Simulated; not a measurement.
# Mg3Tm3Ga3, PBE: a self-consistent calculation at fixed positions

Program: an electronic-structure code (development build), plane waves with its own PAW datasets. The cell is strained, with displaced atoms. It was generated, and needn't be a real material.

## Input

Lengths are in Å, energies in eV and positions fractional. Keys for the starting density, mixing and convergence are left out.

```yaml
crystal:
  lattice:
    - [3.527194, 6.156219, 0.017666]
    - [-3.486911, 6.132961, -0.02858]
    - [0.028185, -0.00384, 4.253231]
  atoms:
    - { symbol: Mg, position: [0.277794, 0.744497, 0.490244] }
    - { symbol: Mg, position: [0.747607, 0.985441, 0.491571] }
    - { symbol: Mg, position: [0.003611, 0.236813, 0.523176] }
    - { symbol: Tm, position: [0.572682, 0.392768, 0.032839] }
    - { symbol: Tm, position: [0.434654, 0.980754, 0.017861] }
    - { symbol: Tm, position: [0.989473, 0.581958, 0.014178] }
    - { symbol: Ga, position: [0.652091, 0.663288, 0.4679] }
    - { symbol: Ga, position: [0.341498, 0.337038, 0.509965] }
    - { symbol: Ga, position: [0.996393, 0.042811, 0.998904] }
kpoints:
  mp_grid: { grid: [3, 3, 4], shift: [0.5, 0.5, 0.5] }
magnetization:
  spin_polarized: false
scf:
  occupations: { method: fermi_dirac }
  lower_state_search: "off"
hamiltonian:
  pseudopotentials: { kind: paw }
  xc: pbe
basis:
  ecutwfc: 420
```

## Result

- Free energy: -55856.9296 eV per cell, -6206.3255 eV per atom (its zero depends on the PAW datasets)
- Energy extrapolated to zero smearing: -55856.3398 eV per cell
- Valence electrons: 138
- k-points at the start of the run: 18
- Spin: not polarised

Electrons near each atom are the smooth valence density's integral over a sphere (radii in Å: Mg 1.40, Tm 1.40, Ga 1.40). The spheres may overlap, only waves up to 11 Å⁻¹ are summed, and the values aren't ionic charges.

| Atom | Electrons |
|---|---|
| Mg 1 | 9.18 |
| Mg 2 | 9.14 |
| Mg 3 | 9.18 |
| Tm 4 | 20.99 |
| Tm 5 | 20.98 |
| Tm 6 | 20.92 |
| Ga 7 | 12.33 |
| Ga 8 | 12.25 |
| Ga 9 | 12.22 |

Long-wave Fourier components of the smooth valence density, as its integral over the cell times exp(-iG·r), in electrons:

| h k l | d, Å | Re | Im |
|---|---|---|---|
| 1 1 0 | 6.144 | -6.10 | -1.45 |
| 1 0 0 | 6.109 | -11.0 | 2.16 |
| 0 1 0 | 6.074 | -5.07 | -2.51 |
| 0 0 1 | 4.253 | 20.2 | -8.74 |
| 2 1 0 | 3.547 | -2.85 | 7.14 |
| 1 2 0 | 3.527 | 5.59 | -28.4 |
| 1 0 1 | 3.508 | 4.18 | 7.86 |
| 1 -1 0 | 3.507 | -0.18 | -9.73 |
| 0 1 -1 | 3.504 | -1.93 | -5.95 |
| 1 1 -1 | 3.500 | -2.57 | 1.13 |
| 1 1 1 | 3.494 | -3.53 | 0.83 |
| 1 0 -1 | 3.473 | -1.85 | -3.11 |
| 0 1 1 | 3.464 | 3.38 | -0.63 |
| 2 2 0 | 3.072 | 21.0 | -1.04 |

This state isn't known to be the ground state.
